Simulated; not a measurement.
# Mn8Y4, r2SCAN: a self-consistent calculation at fixed positions

Program: an electronic-structure code (development build), plane waves with its own PAW datasets. The cell is strained, with displaced atoms. It was generated, and needn't be a real material.

## Input

Lengths are in Å, energies in eV and positions fractional. Keys for the starting density, mixing and convergence are left out.

```yaml
crystal:
  lattice:
    - [-3.776636, 7.797734, 3.648947]
    - [3.865264, -0.08397, 3.905515]
    - [3.809567, 3.929469, -0.028273]
  atoms:
    - { symbol: Mn, position: [0.320182, 0.948504, 0.622227] }
    - { symbol: Mn, position: [0.820879, 0.432728, 0.666099] }
    - { symbol: Mn, position: [0.07002, 0.671713, 0.610595] }
    - { symbol: Mn, position: [0.564227, 0.202797, 0.644473] }
    - { symbol: Mn, position: [0.336975, 0.925097, 0.051315] }
    - { symbol: Mn, position: [0.805872, 0.485985, 0.050095] }
    - { symbol: Mn, position: [0.276272, 0.408303, 0.673174] }
    - { symbol: Mn, position: [0.80361, 0.934858, 0.625235] }
    - { symbol: "Y", position: [0.983674, 0.012811, 0.958564] }
    - { symbol: "Y", position: [0.484166, 0.436097, 0.056144] }
    - { symbol: "Y", position: [0.116064, 0.386544, 0.230888] }
    - { symbol: "Y", position: [0.612995, 0.914379, 0.247502] }
kpoints:
  mp_grid: { grid: [2, 4, 4], shift: [0.0, 0.5, 0.0] }
magnetization:
  spin_polarized: false
scf:
  occupations: { method: fermi_dirac }
  lower_state_search: "off"
hamiltonian:
  pseudopotentials: { kind: paw }
  xc: r2scan
basis:
  ecutwfc: 500
```

## Result

- Free energy: -46660.5362 eV per cell, -3888.3780 eV per atom (its zero depends on the PAW datasets)
- Energy extrapolated to zero smearing: -46660.2087 eV per cell
- Valence electrons: 164
- k-points at the start of the run: 16
- Spin: not polarised

Electrons near each atom are the smooth valence density's integral over a sphere (radii in Å: Mn 1.40, Y 1.40). The spheres may overlap, only waves up to 11 Å⁻¹ are summed, and the values aren't ionic charges.

| Atom | Electrons |
|---|---|
| Mn 1 | 14.44 |
| Mn 2 | 14.56 |
| Mn 3 | 14.39 |
| Mn 4 | 14.39 |
| Mn 5 | 14.49 |
| Mn 6 | 14.56 |
| Mn 7 | 14.37 |
| Mn 8 | 14.32 |
| Y 9 | 8.90 |
| Y 10 | 8.94 |
| Y 11 | 8.87 |
| Y 12 | 8.90 |

Long-wave Fourier components of the smooth valence density, as its integral over the cell times exp(-iG·r), in electrons:

| h k l | d, Å | Re | Im |
|---|---|---|---|
| 1 0 0 | 8.743 | -0.43 | -0.02 |
| 1 0 1 | 4.759 | -3.92 | 7.42 |
| 0 1 0 | 4.737 | -0.76 | -4.21 |
| 0 1 1 | 4.631 | 1.27 | -1.15 |
| 1 -1 0 | 4.568 | -24.4 | -20.1 |
| 0 0 1 | 4.480 | -8.20 | 34.2 |
| 1 1 1 | 4.441 | -10.2 | -26.0 |
| 2 0 0 | 4.371 | -19.5 | 20.0 |
| 2 0 1 | 3.933 | -9.03 | -1.76 |
| 1 1 0 | 3.852 | -11.4 | 4.09 |
| 1 -1 -1 | 3.814 | -6.01 | 0.54 |
| 2 -1 0 | 3.594 | 8.64 | 9.46 |
| 2 1 1 | 3.515 | 0.12 | -2.75 |
| 1 0 -1 | 3.499 | -3.47 | -3.34 |

This state isn't known to be the ground state.
